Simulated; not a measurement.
# Br2N2Hf2, PBEsol: a self-consistent calculation at fixed positions

Program: an electronic-structure code (development build), plane waves with its own PAW datasets. The cell is strained, with displaced atoms. It was generated, and needn't be a real material.

## Input

Lengths are in Å, energies in eV and positions fractional. Keys for the starting density, mixing and convergence are left out.

```yaml
crystal:
  lattice:
    - [4.029892, 0.000196, 0.027204]
    - [0.000169, 3.418673, -0.006734]
    - [0.057123, -0.016346, 8.48355]
  atoms:
    - { symbol: Br, position: [0.248508, 0.242604, 0.315754] }
    - { symbol: Br, position: [0.72291, 0.728815, 0.653032] }
    - { symbol: "N", position: [0.234378, 0.288686, 0.952836] }
    - { symbol: "N", position: [0.77708, 0.772228, 0.041835] }
    - { symbol: Hf, position: [0.265174, 0.753822, 0.095323] }
    - { symbol: Hf, position: [0.750201, 0.241079, 0.902103] }
kpoints:
  mp_grid: { grid: [5, 5, 2], shift: [0.0, 0.5, 0.5] }
magnetization:
  spin_polarized: false
scf:
  occupations: { method: fermi_dirac }
  lower_state_search: "off"
hamiltonian:
  pseudopotentials: { kind: paw }
  xc: pbesol
basis:
  ecutwfc: 420
```

## Result

- Free energy: -37435.3664 eV per cell, -6239.2277 eV per atom (its zero depends on the PAW datasets)
- Energy extrapolated to zero smearing: -37435.3664 eV per cell
- Valence electrons: 76
- k-points at the start of the run: 25
- Spin: not polarised

Electrons near each atom are the smooth valence density's integral over a sphere (radii in Å: Br 1.40, N 1.02, Hf 1.40). The spheres may overlap, only waves up to 11 Å⁻¹ are summed, and the values aren't ionic charges.

| Atom | Electrons |
|---|---|
| Br 1 | 6.25 |
| Br 2 | 6.12 |
| N 3 | 5.17 |
| N 4 | 5.17 |
| Hf 5 | 24.70 |
| Hf 6 | 24.58 |

Long-wave Fourier components of the smooth valence density, as its integral over the cell times exp(-iG·r), in electrons:

| h k l | d, Å | Re | Im |
|---|---|---|---|
| 0 0 1 | 8.483 | 43.2 | -0.09 |
| 0 0 2 | 4.242 | 17.1 | -0.52 |
| 1 0 0 | 4.030 | -1.48 | -0.04 |
| 1 0 1 | 3.659 | -26.7 | -0.34 |
| 1 0 -1 | 3.621 | 26.2 | -1.16 |
| 0 1 0 | 3.419 | 0.81 | 0.08 |
| 0 1 -1 | 3.175 | -15.9 | 0.33 |
| 0 1 1 | 3.167 | 17.9 | -0.80 |
| 1 0 2 | 2.941 | -23.6 | 2.41 |
| 1 0 -2 | 2.902 | 24.2 | -1.34 |
| 0 0 3 | 2.828 | 1.16 | 1.52 |
| 0 1 -2 | 2.667 | -36.7 | 1.23 |
| 0 1 2 | 2.657 | 37.0 | 1.55 |
| 1 1 0 | 2.607 | 21.2 | -0.35 |

This state isn't known to be the ground state.
